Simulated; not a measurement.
# ReWO6Sr2, r2SCAN: a self-consistent calculation at fixed positions

Program: an electronic-structure code (development build), plane waves with its own PAW datasets. The cell is a known structure type with other elements put in, at an estimated volume. It was generated, and needn't be a real material.

## Input

Lengths are in Å, energies in eV and positions fractional. Keys for the starting density, mixing and convergence are left out.

```yaml
crystal:
  lattice:
    - [0.0, 3.938311, 3.938311]
    - [3.938311, 0.0, 3.938311]
    - [3.938311, 3.938311, 0.0]
  atoms:
    - { symbol: Re, position: [0.5, 0.5, 0.5] }
    - { symbol: W, position: [0.0, 0.0, 0.0] }
    - { symbol: O, position: [0.725, 0.275, 0.275] }
    - { symbol: O, position: [0.275, 0.725, 0.275] }
    - { symbol: O, position: [0.275, 0.725, 0.725] }
    - { symbol: O, position: [0.725, 0.275, 0.725] }
    - { symbol: O, position: [0.275, 0.275, 0.725] }
    - { symbol: O, position: [0.725, 0.725, 0.275] }
    - { symbol: Sr, position: [0.25, 0.25, 0.25] }
    - { symbol: Sr, position: [0.75, 0.75, 0.75] }
kpoints:
  mp_grid: { grid: [4, 4, 4], shift: [0.0, 0.0, 0.0] }
magnetization:
  spin_polarized: false
scf:
  occupations: { method: fermi_dirac, width: 0.0904 }
  lower_state_search: "off"
hamiltonian:
  pseudopotentials: { kind: paw }
  xc: r2scan
total_charge: -1
basis:
  ecutwfc: 500
```

## Result

- Free energy: -31787.9012 eV per cell, -3178.7901 eV per atom (its zero depends on the PAW datasets)
- Energy extrapolated to zero smearing: -31787.8262 eV per cell
- Valence electrons: 86
- k-points at the start of the run: 8
- Spin: not polarised

Electrons near each atom are the smooth valence density's integral over a sphere (radii in Å: Re 1.40, W 1.40, O 0.95, Sr 1.40). The spheres may overlap, only waves up to 11 Å⁻¹ are summed, and the values aren't ionic charges.

| Atom | Electrons |
|---|---|
| Re 1 | 16.93 |
| W 2 | 12.68 |
| O 3 | 5.95 |
| O 4 | 5.95 |
| O 5 | 5.95 |
| O 6 | 5.95 |
| O 7 | 5.95 |
| O 8 | 5.95 |
| Sr 9 | 8.11 |
| Sr 10 | 8.11 |

Long-wave Fourier components of the smooth valence density, as its integral over the cell times exp(-iG·r), in electrons:

| h k l | d, Å | Re | Im |
|---|---|---|---|
| 0 0 1 | 4.548 | -5.79 | 0.00 |
| 0 1 0 | 4.548 | -5.79 | 0.00 |
| 1 0 0 | 4.548 | -5.79 | 0.00 |
| 1 1 1 | 4.548 | -5.79 | 0.00 |
| 0 1 1 | 3.938 | 18.4 | 0.00 |
| 1 0 1 | 3.938 | 18.4 | 0.00 |
| 1 1 0 | 3.938 | 18.4 | 0.00 |
| 0 1 -1 | 2.785 | 14.9 | 0.00 |
| 1 0 -1 | 2.785 | 14.9 | 0.00 |
| 1 1 2 | 2.785 | 14.9 | 0.00 |
| 1 2 1 | 2.785 | 14.9 | 0.00 |
| 1 -1 0 | 2.785 | 14.9 | 0.00 |
| 2 1 1 | 2.785 | 14.9 | 0.00 |
| 0 1 2 | 2.375 | 0.34 | 0.00 |

This state isn't known to be the ground state.
